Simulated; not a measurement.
# ClLuO4Bi2, a composed functional: a self-consistent calculation at fixed positions

Program: an electronic-structure code (development build), plane waves with its own PAW datasets. The cell is strained, with displaced atoms. It was generated, and needn't be a real material.

## Input

Lengths are in Å, energies in eV and positions fractional. Keys for the starting density, mixing and convergence are left out.

```yaml
crystal:
  lattice:
    - [3.871468, 0.001209, 0.000586]
    - [0.001209, 3.869041, 0.000846]
    - [0.001359, 0.001959, 8.962551]
  atoms:
    - { symbol: Cl, position: [0.961535, 0.964667, 0.499516] }
    - { symbol: Lu, position: [0.010932, 0.02525, 0.992222] }
    - { symbol: O, position: [0.446076, 0.044911, 0.864892] }
    - { symbol: O, position: [0.96701, 0.482588, 0.846303] }
    - { symbol: O, position: [0.513001, 0.037419, 0.152198] }
    - { symbol: O, position: [0.00902, 0.487808, 0.158699] }
    - { symbol: Bi, position: [0.513414, 0.508117, 0.715052] }
    - { symbol: Bi, position: [0.498803, 0.509244, 0.267849] }
kpoints:
  mp_grid: { grid: [5, 5, 2], shift: [0.0, 0.0, 0.0] }
magnetization:
  spin_polarized: false
scf:
  occupations: { method: fermi_dirac, width: 0.0673 }
  lower_state_search: "off"
hamiltonian:
  pseudopotentials: { kind: paw }
  xc: { exchange: slater, correlation: pbe }
basis:
  ecutwfc: 420
```

## Result

- Free energy: -41606.5981 eV per cell, -5200.8248 eV per atom (its zero depends on the PAW datasets)
- Energy extrapolated to zero smearing: -41606.5981 eV per cell
- Valence electrons: 86
- k-points at the start of the run: 26
- Spin: not polarised

Electrons near each atom are the smooth valence density's integral over a sphere (radii in Å: Cl 1.28, Lu 1.40, O 0.95, Bi 1.40). The spheres may overlap, only waves up to 11 Å⁻¹ are summed, and the values aren't ionic charges.

| Atom | Electrons |
|---|---|
| Cl 1 | 6.08 |
| Lu 2 | 23.11 |
| O 3 | 5.63 |
| O 4 | 5.63 |
| O 5 | 5.64 |
| O 6 | 5.64 |
| Bi 7 | 12.68 |
| Bi 8 | 12.88 |

Long-wave Fourier components of the smooth valence density, as its integral over the cell times exp(-iG·r), in electrons:

| h k l | d, Å | Re | Im |
|---|---|---|---|
| 0 0 1 | 8.963 | 26.3 | 0.36 |
| 0 0 2 | 4.481 | -1.08 | 0.29 |
| 1 0 0 | 3.872 | 4.71 | -0.01 |
| 0 1 0 | 3.869 | 4.06 | -4.53 |
| 1 0 1 | 3.554 | 16.9 | -1.39 |
| 1 0 -1 | 3.554 | 17.4 | -4.36 |
| 0 1 1 | 3.553 | 18.3 | -5.39 |
| 0 1 -1 | 3.552 | 17.5 | -6.99 |
| 0 0 3 | 2.987 | 4.20 | 5.42 |
| 1 0 2 | 2.930 | 34.1 | 2.18 |
| 0 1 2 | 2.929 | 36.3 | 1.29 |
| 1 0 -2 | 2.929 | 31.9 | -4.16 |
| 0 1 -2 | 2.928 | 34.9 | -5.13 |
| 1 1 0 | 2.737 | 16.2 | -3.99 |

This state isn't known to be the ground state.
